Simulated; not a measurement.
# AuAl2Gd3Sb3, r2SCAN: a self-consistent calculation at fixed positions

Program: an electronic-structure code (development build), plane waves with its own PAW datasets. The cell is a stack of two films. It was generated, and needn't be a real material.

## Input

Lengths are in Å, energies in eV and positions fractional. Keys for the starting density, mixing and convergence are left out.

```yaml
crystal:
  lattice:
    - [4.359032, 0.030437, 0.004847]
    - [2.205876, 3.858465, 0.024549]
    - [0.017194, 0.090642, 15.183382]
  atoms:
    - { symbol: Au, position: [0.055998, 0.476083, 0.105032] }
    - { symbol: Al, position: [0.329408, 0.844071, 0.163276] }
    - { symbol: Al, position: [0.667792, 0.130004, 0.059286] }
    - { symbol: Gd, position: [0.435128, 0.822702, 0.418682] }
    - { symbol: Gd, position: [0.770494, 0.150098, 0.656016] }
    - { symbol: Gd, position: [0.155174, 0.498755, 0.891025] }
    - { symbol: Sb, position: [0.749998, 0.194403, 0.296533] }
    - { symbol: Sb, position: [0.086373, 0.495111, 0.531903] }
    - { symbol: Sb, position: [0.398901, 0.810442, 0.79239] }
kpoints:
  mp_grid: { grid: [5, 5, 2], shift: [0.5, 0.0, 0.5] }
magnetization:
  spin_polarized: false
scf:
  occupations: { method: fermi_dirac }
  lower_state_search: standard
hamiltonian:
  pseudopotentials: { kind: paw }
  xc: r2scan
basis:
  ecutwfc: 500
```

## Result

- Free energy: -61762.3804 eV per cell, -6862.4867 eV per atom (its zero depends on the PAW datasets)
- Energy extrapolated to zero smearing: -61762.1563 eV per cell
- Valence electrons: 124
- k-points at the start of the run: 25
- Spin: not polarised

Electrons near each atom are the smooth valence density's integral over a sphere (radii in Å: Au 1.40, Al 1.40, Gd 1.40, Sb 1.40). The spheres may overlap, only waves up to 11 Å⁻¹ are summed, and the values aren't ionic charges.

| Atom | Electrons |
|---|---|
| Au 1 | 18.05 |
| Al 2 | 1.92 |
| Al 3 | 2.08 |
| Gd 4 | 15.83 |
| Gd 5 | 15.75 |
| Gd 6 | 15.91 |
| Sb 7 | 13.10 |
| Sb 8 | 13.33 |
| Sb 9 | 13.43 |

Long-wave Fourier components of the smooth valence density, as its integral over the cell times exp(-iG·r), in electrons:

| h k l | d, Å | Re | Im |
|---|---|---|---|
| 0 0 1 | 15.183 | -7.42 | 5.26 |
| 0 0 2 | 7.591 | -0.06 | 3.28 |
| 0 0 3 | 5.061 | -9.97 | -8.81 |
| 0 1 0 | 3.843 | -15.3 | -1.35 |
| 1 1 0 | 3.814 | -6.32 | 5.21 |
| 0 0 4 | 3.796 | -21.9 | -9.13 |
| 1 0 0 | 3.769 | 9.76 | -8.99 |
| 0 1 1 | 3.736 | -23.7 | 1.14 |
| 0 1 -1 | 3.715 | -11.9 | -1.80 |
| 1 1 1 | 3.706 | -17.9 | 13.2 |
| 1 1 -1 | 3.692 | -10.3 | 5.06 |
| 1 0 -1 | 3.661 | 5.02 | -10.5 |
| 1 0 1 | 3.655 | 20.3 | -15.6 |
| 0 1 2 | 3.445 | -39.5 | 13.3 |

This state isn't known to be the ground state.
